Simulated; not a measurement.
# S4Fe2, BLYP: a self-consistent calculation at fixed positions

Program: an electronic-structure code (development build), plane waves with its own PAW datasets. The cell is a known structure type with other elements put in, at an estimated volume. It was generated, and needn't be a real material.

## Input

Lengths are in Å, energies in eV and positions fractional. Keys for the starting density, mixing and convergence are left out.

```yaml
crystal:
  lattice:
    - [3.650236, 0.0, 0.0]
    - [0.0, 3.650236, 0.0]
    - [0.0, 0.0, 7.447374]
  atoms:
    - { symbol: S, position: [0.0, 0.0, 0.0] }
    - { symbol: S, position: [0.5, 0.5, 0.0] }
    - { symbol: S, position: [0.5, 0.0, 0.63] }
    - { symbol: S, position: [0.0, 0.5, 0.37] }
    - { symbol: Fe, position: [0.5, 0.0, 0.27] }
    - { symbol: Fe, position: [0.0, 0.5, 0.73] }
kpoints:
  mp_grid: { grid: [5, 5, 3], shift: [0.0, 0.0, 0.5] }
magnetization:
  spin_polarized: false
scf:
  occupations: { method: fermi_dirac, width: 0.0194 }
  lower_state_search: "off"
hamiltonian:
  pseudopotentials: { kind: paw }
  xc: blyp
basis:
  ecutwfc: 420
```

## Result

- Free energy: -12598.9685 eV per cell, -2099.8281 eV per atom (its zero depends on the PAW datasets)
- Energy extrapolated to zero smearing: -12598.9613 eV per cell
- Valence electrons: 56
- k-points at the start of the run: 12
- Spin: not polarised

Electrons near each atom are the smooth valence density's integral over a sphere (radii in Å: S 1.32, Fe 1.40). The spheres may overlap, only waves up to 11 Å⁻¹ are summed, and the values aren't ionic charges.

| Atom | Electrons |
|---|---|
| S 1 | 5.19 |
| S 2 | 5.19 |
| S 3 | 5.12 |
| S 4 | 5.12 |
| Fe 5 | 15.20 |
| Fe 6 | 15.20 |

Long-wave Fourier components of the smooth valence density, as its integral over the cell times exp(-iG·r), in electrons:

| h k l | d, Å | Re | Im |
|---|---|---|---|
| 0 0 1 | 7.447 | -0.57 | 0.00 |
| 0 0 2 | 3.724 | -18.1 | 0.00 |
| 0 1 1 | 3.278 | 0.00 | -19.4 |
| 0 1 -1 | 3.278 | 0.00 | 19.4 |
| 1 0 1 | 3.278 | 0.00 | 19.4 |
| 1 0 -1 | 3.278 | 0.00 | -19.4 |
| 0 1 2 | 2.607 | 0.00 | 1.29 |
| 0 1 -2 | 2.607 | 0.00 | -1.29 |
| 1 0 2 | 2.607 | 0.00 | -1.29 |
| 1 0 -2 | 2.607 | 0.00 | 1.29 |
| 1 1 0 | 2.581 | -20.7 | 0.00 |
| 1 -1 0 | 2.581 | -20.7 | 0.00 |
| 0 0 3 | 2.482 | 13.5 | 0.00 |
| 1 1 1 | 2.439 | 8.10 | 0.00 |

This state isn't known to be the ground state.
